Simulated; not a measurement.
# NdZn5, a composed functional: a self-consistent calculation at fixed positions

Program: an electronic-structure code (development build), plane waves with its own PAW datasets. The cell matches entry 1523719 of the Crystallography Open Database, at 1.020 times its volume per atom.

## Input

Lengths are in Å, energies in eV and positions fractional. Keys for the starting density, mixing and convergence are left out.

```yaml
crystal:
  lattice:
    - [2.719756, 4.710754, 0.0]
    - [-2.719756, 4.710754, 0.0]
    - [0.0, 0.0, 4.270882]
  atoms:
    - { symbol: Nd, position: [0.0, 0.0, 0.0] }
    - { symbol: Zn, position: [0.5, 0.5, 0.5] }
    - { symbol: Zn, position: [0.5, 0.0, 0.5] }
    - { symbol: Zn, position: [0.0, 0.5, 0.5] }
    - { symbol: Zn, position: [0.3333, 0.3334, 0.0] }
    - { symbol: Zn, position: [0.6666, 0.6667, 0.0] }
kpoints:
  mp_grid: { grid: [2, 2, 3], shift: [0, 0, 0] }
magnetization:
  spin_polarized: false
scf:
  occupations: { method: fermi_dirac }
hamiltonian:
  pseudopotentials: { kind: paw }
  xc:
    exchange: hjs_pbesol
    correlation: pbesol
    exx: { coeff: 0.275, omega: 0.204 }
basis:
  ecutwfc: 420
```

## Result

The hybrid ran on the mesh above. Its free energy and density were then corrected to a 4×4×4 mesh, by adding the change that a PBEsol run showed between the two meshes.

- Free energy: -23728.8101 eV per cell, -3954.8017 eV per atom (its zero depends on the PAW datasets)
- Valence electrons: 74
- Spin: not polarised

Electrons near each atom are the smooth valence density's integral over a sphere (radii in Å: Nd 1.40, Zn 1.40). The spheres may overlap, only waves up to 11 Å⁻¹ are summed, and the values aren't ionic charges.

| Atom | Electrons |
|---|---|
| Nd 1 | 11.48 |
| Zn 2 | 11.36 |
| Zn 3 | 11.36 |
| Zn 4 | 11.35 |
| Zn 5 | 11.41 |
| Zn 6 | 11.41 |

Long-wave Fourier components of the smooth valence density, as the integral over the cell of the density times exp(-iG·r), in electrons:

| h k l | d, Å | Re | Im |
|---|---|---|---|
| 0 1 0 | 4.711 | -10.5 | 0.00 |
| 1 0 0 | 4.711 | -10.5 | 0.00 |
| 1 1 0 | 4.711 | -10.5 | 0.00 |
| 0 0 1 | 4.271 | -0.74 | 0.00 |
| 0 1 1 | 3.164 | 6.92 | 0.00 |
| 0 1 -1 | 3.164 | 6.92 | 0.00 |
| 1 0 1 | 3.164 | 6.92 | 0.00 |
| 1 0 -1 | 3.164 | 6.92 | 0.00 |
| 1 1 1 | 3.164 | 6.92 | 0.00 |
| 1 1 -1 | 3.164 | 6.92 | 0.00 |
| 1 -1 0 | 2.720 | 13.6 | 0.01 |
| 1 2 0 | 2.720 | 13.6 | -0.01 |
| 2 1 0 | 2.720 | 13.6 | 0.01 |
| 0 2 0 | 2.355 | 19.0 | 0.00 |

A later search on this cell and these settings reached a lower state, so the state above isn't the ground state. Spin polarisation was switched off, and a magnetic state may lie much lower.
